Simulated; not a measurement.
# As2ZnNa6, PBE: a self-consistent calculation at fixed positions

Program: an electronic-structure code (development build), plane waves with its own PAW datasets. The cell is a known structure type with other elements put in, then strained and with its atoms displaced. It was generated, and needn't be a real material.

## Input

Lengths are in Å, energies in eV and positions fractional. Keys for the starting density, mixing and convergence are left out.

```yaml
crystal:
  lattice:
    - [0.026929, 5.363223, 0.013229]
    - [4.91775, -2.656822, -0.016613]
    - [1.298266, -0.01586, -9.087435]
  atoms:
    - { symbol: As, position: [0.16136, 0.299331, 0.750573] }
    - { symbol: As, position: [0.963765, 0.792368, 0.2197] }
    - { symbol: Zn, position: [0.970986, 0.000789, 0.992699] }
    - { symbol: Na, position: [0.538242, 0.974514, 0.717795] }
    - { symbol: Na, position: [0.517748, 0.019242, 0.262129] }
    - { symbol: Na, position: [0.301104, 0.590706, 0.06962] }
    - { symbol: Na, position: [0.706382, 0.435325, 0.940183] }
    - { symbol: Na, position: [0.158288, 0.336348, 0.385811] }
    - { symbol: Na, position: [0.772147, 0.616302, 0.607318] }
kpoints:
  mp_grid: { grid: [4, 4, 2], shift: [0.5, 0.0, 0.0] }
magnetization:
  spin_polarized: false
scf:
  occupations: { method: fermi_dirac }
  lower_state_search: "off"
hamiltonian:
  pseudopotentials: { kind: paw }
  xc: pbe
basis:
  ecutwfc: 420
```

## Result

- Free energy: -21951.3056 eV per cell, -2439.0340 eV per atom (its zero depends on the PAW datasets)
- Energy extrapolated to zero smearing: -21951.2382 eV per cell
- Valence electrons: 96
- k-points at the start of the run: 16
- Spin: not polarised

Electrons near each atom are the smooth valence density's integral over a sphere (radii in Å: As 1.40, Zn 1.40, Na 1.40). The spheres may overlap, only waves up to 11 Å⁻¹ are summed, and the values aren't ionic charges.

| Atom | Electrons |
|---|---|
| As 1 | 13.91 |
| As 2 | 14.05 |
| Zn 3 | 11.35 |
| Na 4 | 8.25 |
| Na 5 | 8.32 |
| Na 6 | 8.29 |
| Na 7 | 8.27 |
| Na 8 | 8.22 |
| Na 9 | 8.22 |

Long-wave Fourier components of the smooth valence density, as its integral over the cell times exp(-iG·r), in electrons:

| h k l | d, Å | Re | Im |
|---|---|---|---|
| 0 0 1 | 9.085 | 14.4 | -0.11 |
| 0 1 0 | 4.880 | 1.73 | 0.09 |
| 1 0 0 | 4.721 | 14.7 | -2.11 |
| 1 -1 0 | 4.679 | 14.1 | 3.71 |
| 0 1 1 | 4.582 | 20.9 | -3.69 |
| 0 0 2 | 4.542 | -15.5 | -5.99 |
| 1 0 1 | 4.306 | 3.82 | -5.21 |
| 1 -1 -1 | 4.289 | 13.3 | -5.54 |
| 1 0 -1 | 4.082 | 8.31 | 7.25 |
| 0 1 -1 | 4.063 | -12.8 | 11.0 |
| 1 -1 1 | 4.041 | -4.24 | 2.92 |
| 0 1 2 | 3.592 | 6.37 | 0.68 |
| 1 0 2 | 3.385 | 8.34 | 9.34 |
| 1 -1 -2 | 3.385 | 13.9 | -1.61 |

This state isn't known to be the ground state.
